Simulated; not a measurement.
# Al4K2La4, PBEsol: a self-consistent calculation at fixed positions

Program: an electronic-structure code (development build), plane waves with its own PAW datasets. The cell is a slab in vacuum. It was generated, and needn't be a real material.

## Input

Lengths are in Å, energies in eV and positions fractional. Keys for the starting density, mixing and convergence are left out.

```yaml
crystal:
  lattice:
    - [17.7572, 0.0, 0.0]
    - [-0.163408, -4.273335, 0.0]
    - [0.0, 0.0, 19.47189301]
  atoms:
    - { symbol: Al, position: [0.008135, 0.26957, 0.43759567] }
    - { symbol: Al, position: [0.494839, 0.251689, 0.56347336] }
    - { symbol: Al, position: [0.503152, 0.260485, 0.43934419] }
    - { symbol: Al, position: [0.98889, 0.249391, 0.56149808] }
    - { symbol: K, position: [0.244079, 0.268251, 0.5592191] }
    - { symbol: K, position: [0.74395, 0.21396, 0.43652664] }
    - { symbol: La, position: [0.114515, 0.74418, 0.50507102] }
    - { symbol: La, position: [0.610866, 0.713982, 0.5008937] }
    - { symbol: La, position: [0.374474, 0.749279, 0.50219678] }
    - { symbol: La, position: [0.881468, 0.760657, 0.50809751] }
kpoints:
  mp_grid: { grid: [1, 4, 1], shift: [0.5, 0.0, 0.0] }
magnetization:
  spin_polarized: false
scf:
  occupations: { method: fermi_dirac }
  lower_state_search: "off"
hamiltonian:
  pseudopotentials: { kind: paw }
  xc: pbesol
efield:
  axis: 3
  dipole_correction: true
  amplitude: 0.164
basis:
  ecutwfc: 420
```

## Result

- Free energy: -29765.6928 eV per cell, -2976.5693 eV per atom (its zero depends on the PAW datasets)
- Energy extrapolated to zero smearing: -29765.4026 eV per cell
- Valence electrons: 74
- k-points at the start of the run: 3
- Spin: not polarised

Electrons near each atom are the smooth valence density's integral over a sphere (radii in Å: Al 1.40, K 1.40, La 1.40). The spheres may overlap, only waves up to 11 Å⁻¹ are summed, and the values aren't ionic charges.

| Atom | Electrons |
|---|---|
| Al 1 | 1.93 |
| Al 2 | 1.96 |
| Al 3 | 1.97 |
| Al 4 | 2.01 |
| K 5 | 7.93 |
| K 6 | 7.89 |
| La 7 | 8.24 |
| La 8 | 8.25 |
| La 9 | 8.21 |
| La 10 | 8.22 |

Long-wave Fourier components of the smooth valence density, as its integral over the cell times exp(-iG·r), in electrons:

| h k l | d, Å | Re | Im |
|---|---|---|---|
| 0 0 1 | 19.472 | -69.7 | 0.80 |
| 1 0 0 | 17.744 | 0.15 | -0.51 |
| 1 0 1 | 13.115 | 6.10 | 1.25 |
| 1 0 -1 | 13.115 | -6.39 | -0.07 |
| 0 0 2 | 9.736 | 58.5 | -1.60 |
| 2 0 0 | 8.872 | -2.01 | -0.90 |
| 1 0 2 | 8.536 | -10.9 | -2.01 |
| 1 0 -2 | 8.536 | 11.2 | 0.46 |
| 2 0 1 | 8.074 | 1.21 | 1.12 |
| 2 0 -1 | 8.074 | 2.57 | 0.51 |
| 2 0 2 | 6.558 | -0.16 | -1.08 |
| 2 0 -2 | 6.558 | -2.48 | -0.09 |
| 0 0 3 | 6.491 | -43.8 | 2.34 |
| 1 0 3 | 6.096 | 13.4 | 2.61 |

This state isn't known to be the ground state.
